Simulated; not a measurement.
# B2PrHg3, PBE: a self-consistent calculation at fixed positions

Program: an electronic-structure code (development build), plane waves with its own PAW datasets. The cell is a known structure type with other elements put in, at an estimated volume. It was generated, and needn't be a real material.

## Input

Lengths are in Å, energies in eV and positions fractional. Keys for the starting density, mixing and convergence are left out.

```yaml
crystal:
  lattice:
    - [3.102439, 5.373579, 0.0]
    - [-3.102439, 5.373579, 0.0]
    - [0.0, 0.0, 3.381726]
  atoms:
    - { symbol: B, position: [0.3333, 0.3334, 0.0] }
    - { symbol: B, position: [0.6666, 0.6667, 0.0] }
    - { symbol: Pr, position: [0.0, 0.0, 0.0] }
    - { symbol: Hg, position: [0.5, 0.5, 0.5] }
    - { symbol: Hg, position: [0.5, 0.0, 0.5] }
    - { symbol: Hg, position: [0.0, 0.5, 0.5] }
kpoints:
  mp_grid: { grid: [4, 4, 5], shift: [0.0, 0.0, 0.5] }
magnetization:
  spin_polarized: false
scf:
  occupations: { method: fermi_dirac }
  lower_state_search: "off"
hamiltonian:
  pseudopotentials: { kind: paw }
  xc: pbe
basis:
  ecutwfc: 420
```

## Result

- Free energy: -48681.9013 eV per cell, -8113.6502 eV per atom (its zero depends on the PAW datasets)
- Energy extrapolated to zero smearing: -48681.6382 eV per cell
- Valence electrons: 79
- k-points at the start of the run: 21
- Spin: not polarised

Electrons near each atom are the smooth valence density's integral over a sphere (radii in Å: B 1.15, Pr 1.40, Hg 1.40). The spheres may overlap, only waves up to 11 Å⁻¹ are summed, and the values aren't ionic charges.

| Atom | Electrons |
|---|---|
| B 1 | 2.47 |
| B 2 | 2.47 |
| Pr 3 | 10.41 |
| Hg 4 | 18.72 |
| Hg 5 | 18.72 |
| Hg 6 | 18.72 |

Long-wave Fourier components of the smooth valence density, as its integral over the cell times exp(-iG·r), in electrons:

| h k l | d, Å | Re | Im |
|---|---|---|---|
| 0 1 0 | 5.374 | -9.73 | 0.00 |
| 1 0 0 | 5.374 | -9.73 | 0.00 |
| 1 1 0 | 5.374 | -9.73 | 0.00 |
| 0 0 1 | 3.382 | -31.4 | 0.00 |
| 1 -1 0 | 3.102 | -4.17 | 0.00 |
| 1 2 0 | 3.102 | -4.17 | 0.00 |
| 2 1 0 | 3.102 | -4.17 | 0.00 |
| 0 1 1 | 2.862 | 15.9 | 0.00 |
| 0 1 -1 | 2.862 | 15.9 | 0.00 |
| 1 0 1 | 2.862 | 15.9 | 0.00 |
| 1 0 -1 | 2.862 | 15.9 | 0.00 |
| 1 1 1 | 2.862 | 15.9 | 0.00 |
| 1 1 -1 | 2.862 | 15.9 | 0.00 |
| 0 2 0 | 2.687 | 37.5 | 0.00 |

This state isn't known to be the ground state.
